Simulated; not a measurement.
# Cl8Sn4, PBE: a self-consistent calculation at fixed positions

Program: an electronic-structure code (development build), plane waves with its own PAW datasets. The cell is a crystal's, with a point defect. It was generated, and needn't be a real material.

## Input

Lengths are in Å, energies in eV and positions fractional. Keys for the starting density, mixing and convergence are left out.

```yaml
crystal:
  lattice:
    - [7.740001, 0.079674, 0.009676]
    - [0.094131, 9.250908, 0.057867]
    - [0.0055, 0.027843, 4.499164]
  atoms:
    - { symbol: Cl, position: [0.053352, 0.845424, 0.249292] }
    - { symbol: Cl, position: [0.988475, 0.192491, 0.710627] }
    - { symbol: Cl, position: [0.51311, 0.654846, 0.296212] }
    - { symbol: Cl, position: [0.454861, 0.373715, 0.791237] }
    - { symbol: Cl, position: [0.617484, 0.056103, 0.156377] }
    - { symbol: Cl, position: [0.334019, 0.929757, 0.757439] }
    - { symbol: Cl, position: [0.148406, 0.477209, 0.247675] }
    - { symbol: Sn, position: [0.823181, 0.561122, 0.697542] }
    - { symbol: Sn, position: [0.220644, 0.073679, 0.221479] }
    - { symbol: Sn, position: [0.732435, 0.973631, 0.803533] }
    - { symbol: Sn, position: [0.728903, 0.445207, 0.22022] }
    - { symbol: Cl, position: [0.275064, 0.576943, 0.702091] }
kpoints:
  mp_grid: { grid: [3, 2, 4], shift: [0.5, 0.0, 0.0] }
magnetization:
  spin_polarized: false
scf:
  occupations: { method: fermi_dirac }
  lower_state_search: "off"
hamiltonian:
  pseudopotentials: { kind: paw }
  xc: pbe
basis:
  ecutwfc: 420
```

## Result

- Free energy: -32733.9741 eV per cell, -2727.8312 eV per atom (its zero depends on the PAW datasets)
- Energy extrapolated to zero smearing: -32733.8585 eV per cell
- Valence electrons: 112
- k-points at the start of the run: 14
- Spin: not polarised

Electrons near each atom are the smooth valence density's integral over a sphere (radii in Å: Cl 1.28, Sn 1.40). The spheres may overlap, only waves up to 11 Å⁻¹ are summed, and the values aren't ionic charges.

| Atom | Electrons |
|---|---|
| Cl 1 | 6.19 |
| Cl 2 | 6.15 |
| Cl 3 | 6.16 |
| Cl 4 | 6.13 |
| Cl 5 | 6.59 |
| Cl 6 | 6.21 |
| Cl 7 | 6.09 |
| Sn 8 | 12.19 |
| Sn 9 | 11.99 |
| Sn 10 | 12.50 |
| Sn 11 | 12.27 |
| Cl 12 | 6.07 |

Long-wave Fourier components of the smooth valence density, as the integral over the cell of the density times exp(-iG·r), in electrons:

| h k l | d, Å | Re | Im |
|---|---|---|---|
| 0 1 0 | 9.249 | -2.41 | -0.44 |
| 1 0 0 | 7.739 | -0.21 | 8.31 |
| 1 1 0 | 5.996 | -0.70 | -11.9 |
| 1 -1 0 | 5.876 | 1.51 | -9.61 |
| 0 2 0 | 4.625 | 39.6 | -5.82 |
| 0 0 1 | 4.499 | 4.10 | -0.28 |
| 0 1 1 | 4.066 | 5.85 | -3.70 |
| 0 1 -1 | 4.026 | 12.8 | -5.22 |
| 1 2 0 | 4.006 | -8.27 | 8.37 |
| 1 -2 0 | 3.934 | 2.19 | 14.1 |
| 1 0 1 | 3.893 | -14.7 | 2.42 |
| 1 0 -1 | 3.886 | 5.82 | 2.83 |
| 2 0 0 | 3.869 | -24.6 | -4.48 |
| 1 1 1 | 3.616 | -13.7 | 0.34 |

This state isn't known to be the ground state.
